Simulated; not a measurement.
# ZnTe4Ag2Cs2, HSE06: a self-consistent calculation at fixed positions

Program: an electronic-structure code (development build), plane waves with its own PAW datasets. The cell is a known structure type with other elements put in, at an estimated volume. It was generated, and needn't be a real material.

## Input

Lengths are in Å, energies in eV and positions fractional. Keys for the starting density, mixing and convergence are left out.

```yaml
crystal:
  lattice:
    - [6.426837, 0.0, 0.0]
    - [3.213419, -7.487443, 0.0]
    - [0.0, 0.0, -6.436712]
  atoms:
    - { symbol: Zn, position: [0.0, 0.0, 0.0] }
    - { symbol: Te, position: [0.13618, 0.21242, 0.24098] }
    - { symbol: Te, position: [0.86382, 0.78758, 0.24098] }
    - { symbol: Te, position: [0.3486, 0.78758, 0.75902] }
    - { symbol: Te, position: [0.6514, 0.21242, 0.75902] }
    - { symbol: Ag, position: [0.0, 0.0, 0.5] }
    - { symbol: Ag, position: [0.5, 0.0, 0.0] }
    - { symbol: Cs, position: [0.5, 0.5, 0.2603] }
    - { symbol: Cs, position: [0.0, 0.5, 0.7397] }
kpoints:
  mp_grid: { grid: [2, 1, 2], shift: [0, 0, 0] }
magnetization:
  spin_polarized: false
scf:
  occupations: { method: fermi_dirac }
hamiltonian:
  pseudopotentials: { kind: paw }
  xc: hse06
basis:
  ecutwfc: 420
```

## Result

The hybrid ran on the mesh above. Its free energy and density were then corrected to a 3×3×3 mesh, by adding the change that a PBE run showed between the two meshes.

- Free energy: -57800.0915 eV per cell, -6422.2324 eV per atom (its zero depends on the PAW datasets)
- Valence electrons: 132
- k-points at the start of the run: 4
- Spin: not polarised

Electrons near each atom are the smooth valence density's integral over a sphere (radii in Å: Zn 1.40, Te 1.40, Ag 1.40, Cs 1.40). The spheres may overlap, only waves up to 11 Å⁻¹ are summed, and the values aren't ionic charges.

| Atom | Electrons |
|---|---|
| Zn 1 | 11.13 |
| Te 2 | 14.13 |
| Te 3 | 14.13 |
| Te 4 | 14.13 |
| Te 5 | 14.13 |
| Ag 6 | 18.08 |
| Ag 7 | 18.09 |
| Cs 8 | 6.69 |
| Cs 9 | 6.69 |

Long-wave Fourier components of the smooth valence density, as its integral over the cell times exp(-iG·r), in electrons:

| h k l | d, Å | Re | Im |
|---|---|---|---|
| 0 1 0 | 7.487 | 45.5 | 0.00 |
| 0 0 1 | 6.437 | 13.2 | 0.00 |
| 1 0 0 | 5.906 | 12.7 | 0.00 |
| 1 1 0 | 5.906 | 12.7 | 0.00 |
| 0 1 1 | 4.881 | 11.5 | 0.00 |
| 0 1 -1 | 4.881 | 11.5 | 0.00 |
| 1 0 1 | 4.352 | -20.8 | -19.9 |
| 1 0 -1 | 4.352 | -20.8 | 19.9 |
| 1 1 1 | 4.352 | -20.8 | 19.9 |
| 1 1 -1 | 4.352 | -20.8 | -19.9 |
| 1 -1 0 | 3.942 | 8.45 | 0.00 |
| 1 2 0 | 3.942 | 8.45 | 0.00 |
| 0 2 0 | 3.744 | 7.14 | 0.00 |
| 1 -1 1 | 3.362 | -18.4 | -44.6 |

This state isn't known to be the ground state.
